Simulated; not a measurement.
# Mg2Pd4Y4, a composed functional: a self-consistent calculation at fixed positions

Program: an electronic-structure code (development build), plane waves with its own PAW datasets. The cell is a known structure type with other elements put in, then strained and with its atoms displaced. It was generated, and needn't be a real material.

## Input

Lengths are in Å, energies in eV and positions fractional. Keys for the starting density, mixing and convergence are left out.

```yaml
crystal:
  lattice:
    - [7.431197, -0.006025, -0.006503]
    - [-0.006025, 7.430819, -0.025556]
    - [-0.003245, -0.012754, 3.709154]
  atoms:
    - { symbol: Mg, position: [0.997498, 0.012188, 0.011376] }
    - { symbol: Mg, position: [0.499715, 0.506185, 0.995881] }
    - { symbol: Pd, position: [0.377904, 0.876566, 0.987733] }
    - { symbol: Pd, position: [0.138086, 0.382249, 0.991443] }
    - { symbol: Pd, position: [0.631819, 0.120197, 0.011363] }
    - { symbol: Pd, position: [0.864146, 0.624048, 0.029227] }
    - { symbol: "Y", position: [0.184173, 0.665949, 0.510442] }
    - { symbol: "Y", position: [0.333775, 0.161014, 0.534005] }
    - { symbol: "Y", position: [0.830201, 0.337653, 0.49227] }
    - { symbol: "Y", position: [0.681289, 0.832618, 0.507948] }
kpoints:
  mp_grid: { grid: [3, 3, 5], shift: [0.5, 0.5, 0.5] }
magnetization:
  spin_polarized: false
scf:
  occupations: { method: gaussian, width: 0.0147 }
  lower_state_search: "off"
hamiltonian:
  pseudopotentials: { kind: paw }
  xc: { exchange: r2scan, correlation: pbesol }
basis:
  ecutwfc: 500
```

## Result

- Free energy: -47305.2860 eV per cell, -4730.5286 eV per atom (its zero depends on the PAW datasets)
- Energy extrapolated to zero smearing: -47305.2857 eV per cell
- Valence electrons: 136
- k-points at the start of the run: 23
- Spin: not polarised

Electrons near each atom are the smooth valence density's integral over a sphere (radii in Å: Mg 1.40, Pd 1.40, Y 1.40). The spheres may overlap, only waves up to 11 Å⁻¹ are summed, and the values aren't ionic charges.

| Atom | Electrons |
|---|---|
| Mg 1 | 9.00 |
| Mg 2 | 9.04 |
| Pd 3 | 17.57 |
| Pd 4 | 17.53 |
| Pd 5 | 17.56 |
| Pd 6 | 17.54 |
| Y 7 | 8.95 |
| Y 8 | 8.96 |
| Y 9 | 8.95 |
| Y 10 | 8.98 |

Long-wave Fourier components of the smooth valence density, as its integral over the cell times exp(-iG·r), in electrons:

| h k l | d, Å | Re | Im |
|---|---|---|---|
| 1 0 0 | 7.431 | -1.89 | 0.73 |
| 0 1 0 | 7.431 | -0.16 | 0.68 |
| 1 -1 0 | 5.259 | -19.9 | 2.42 |
| 1 1 0 | 5.250 | -21.3 | -0.08 |
| 2 0 0 | 3.716 | -4.53 | 1.78 |
| 0 2 0 | 3.715 | 5.64 | -1.94 |
| 0 0 1 | 3.709 | 43.5 | -0.19 |
| 0 1 -1 | 3.328 | -0.94 | -1.38 |
| 2 -1 0 | 3.325 | 21.0 | 1.07 |
| 1 -2 0 | 3.325 | -18.7 | -0.15 |
| 2 1 0 | 3.321 | -16.0 | -0.21 |
| 1 0 -1 | 3.321 | -6.17 | 2.88 |
| 1 2 0 | 3.321 | 19.0 | -0.72 |
| 1 0 1 | 3.316 | 3.90 | -2.38 |

This state isn't known to be the ground state.
